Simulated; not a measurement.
# N2Au2Ca6, r2SCAN: a self-consistent calculation at fixed positions

Program: an electronic-structure code (development build), plane waves with its own PAW datasets. The cell is strained, with displaced atoms. It was generated, and needn't be a real material.

## Input

Lengths are in Å, energies in eV and positions fractional. Keys for the starting density, mixing and convergence are left out.

```yaml
crystal:
  lattice:
    - [9.653944, -0.085228, -0.07904]
    - [-0.042614, 4.91929, -0.007502]
    - [-0.03952, -0.007502, 4.824016]
  atoms:
    - { symbol: "N", position: [0.255698, 0.475077, 0.507894] }
    - { symbol: "N", position: [0.760658, 0.479879, 0.492158] }
    - { symbol: Au, position: [0.991964, 0.000577, 0.000512] }
    - { symbol: Au, position: [0.492419, 0.009835, 0.991425] }
    - { symbol: Ca, position: [0.994857, 0.518179, 0.494127] }
    - { symbol: Ca, position: [0.518459, 0.491054, 0.484157] }
    - { symbol: Ca, position: [0.24959, 0.019172, 0.482296] }
    - { symbol: Ca, position: [0.74743, 0.998628, 0.492997] }
    - { symbol: Ca, position: [0.23468, 0.462955, 0.972285] }
    - { symbol: Ca, position: [0.761243, 0.519652, 0.961836] }
kpoints:
  mp_grid: { grid: [2, 4, 4], shift: [0.5, 0.5, 0.5] }
magnetization:
  spin_polarized: false
scf:
  occupations: { method: cold, width: 0.0391 }
  lower_state_search: "off"
hamiltonian:
  pseudopotentials: { kind: paw }
  xc: r2scan
basis:
  ecutwfc: 500
```

## Result

- Free energy: -38034.5552 eV per cell, -3803.4555 eV per atom (its zero depends on the PAW datasets)
- Energy extrapolated to zero smearing: -38034.5558 eV per cell
- Valence electrons: 108
- k-points at the start of the run: 16
- Spin: not polarised

Electrons near each atom are the smooth valence density's integral over a sphere (radii in Å: N 1.02, Au 1.40, Ca 1.40). The spheres may overlap, only waves up to 11 Å⁻¹ are summed, and the values aren't ionic charges.

| Atom | Electrons |
|---|---|
| N 1 | 4.78 |
| N 2 | 4.85 |
| Au 3 | 17.80 |
| Au 4 | 17.78 |
| Ca 5 | 8.56 |
| Ca 6 | 8.50 |
| Ca 7 | 8.53 |
| Ca 8 | 8.50 |
| Ca 9 | 8.55 |
| Ca 10 | 8.56 |

Long-wave Fourier components of the smooth valence density, as the integral over the cell of the density times exp(-iG·r), in electrons:

| h k l | d, Å | Re | Im |
|---|---|---|---|
| 1 0 0 | 9.652 | 1.64 | 1.41 |
| 0 1 0 | 4.919 | 7.37 | -3.63 |
| 2 0 0 | 4.826 | 6.90 | 2.15 |
| 0 0 1 | 4.824 | 6.74 | 1.72 |
| 1 -1 0 | 4.414 | 2.19 | -3.14 |
| 1 1 0 | 4.352 | -5.09 | 0.88 |
| 1 0 -1 | 4.343 | 1.49 | -0.91 |
| 1 0 1 | 4.287 | 0.72 | -1.28 |
| 2 -1 0 | 3.475 | 21.9 | 0.84 |
| 0 1 -1 | 3.450 | 22.2 | 1.94 |
| 2 0 -1 | 3.440 | 22.4 | 4.41 |
| 0 1 1 | 3.438 | 22.2 | -2.04 |
| 2 1 0 | 3.415 | 21.1 | 4.80 |
| 2 0 1 | 3.384 | 21.8 | 0.92 |

This state isn't known to be the ground state.
